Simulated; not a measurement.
# Cu2K2O4, r2SCAN: a self-consistent calculation at fixed positions

Program: an electronic-structure code (development build), plane waves with its own PAW datasets. The cell matches entry 1530993 of the Crystallography Open Database, at 0.980 times its volume per atom.

## Input

Lengths are in Å, energies in eV and positions fractional. Keys for the starting density, mixing and convergence are left out.

```yaml
crystal:
  lattice:
    - [2.17272956, 5.81000299, 0.0]
    - [2.17272956, -5.81000299, 0.0]
    - [0.0, 0.0, -5.38042332]
  atoms:
    - { symbol: Cu, position: [0.0059, 0.9941, 0.75] }
    - { symbol: Cu, position: [0.9941, 0.0059, 0.25] }
    - { symbol: K, position: [0.3005, 0.6995, 0.75] }
    - { symbol: K, position: [0.6995, 0.3005, 0.25] }
    - { symbol: O, position: [0.1049, 0.8951, 0.0] }
    - { symbol: O, position: [0.8951, 0.1049, 0.5] }
    - { symbol: O, position: [0.8951, 0.1049, 0.0] }
    - { symbol: O, position: [0.1049, 0.8951, 0.5] }
kpoints:
  mp_grid: { grid: [5, 5, 4], shift: [0.5, 0.5, 0.5] }
magnetization:
  spin_polarized: false
scf:
  occupations: { method: cold, width: 0.1265 }
  lower_state_search: "off"
hamiltonian:
  pseudopotentials: { kind: paw }
  xc: r2scan
basis:
  ecutwfc: 500
```

## Result

- Free energy: -18620.5272 eV per cell, -2327.5659 eV per atom (its zero depends on the PAW datasets)
- Energy extrapolated to zero smearing: -18620.5272 eV per cell
- Valence electrons: 80
- k-points at the start of the run: 18
- Spin: not polarised

Electrons near each atom are the smooth valence density's integral over a sphere (radii in Å: Cu 1.40, K 1.40, O 0.95). The spheres may overlap, only waves up to 11 Å⁻¹ are summed, and the values aren't ionic charges.

| Atom | Electrons |
|---|---|
| Cu 1 | 20.04 |
| Cu 2 | 20.04 |
| K 3 | 7.86 |
| K 4 | 7.86 |
| O 5 | 5.68 |
| O 6 | 5.68 |
| O 7 | 5.68 |
| O 8 | 5.68 |

Long-wave Fourier components of the smooth valence density, as its integral over the cell times exp(-iG·r), in electrons:

| h k l | d, Å | Re | Im |
|---|---|---|---|
| 1 -1 0 | 5.810 | 28.3 | 0.00 |
| 0 1 0 | 4.070 | 44.6 | 0.00 |
| 1 0 0 | 4.070 | 44.6 | 0.00 |
| 1 -1 1 | 3.948 | -5.03 | 0.00 |
| 1 -1 -1 | 3.948 | 5.03 | 0.00 |
| 0 1 1 | 3.246 | -11.4 | 0.00 |
| 0 1 -1 | 3.246 | 11.4 | 0.00 |
| 1 0 1 | 3.246 | 11.4 | 0.00 |
| 1 0 -1 | 3.246 | -11.4 | 0.00 |
| 2 -2 0 | 2.905 | 15.3 | 0.00 |
| 1 -2 0 | 2.891 | 29.0 | 0.00 |
| 2 -1 0 | 2.891 | 29.0 | 0.00 |
| 0 0 2 | 2.690 | -19.6 | 0.00 |
| 2 -2 1 | 2.556 | 12.2 | 0.00 |

This state isn't known to be the ground state.
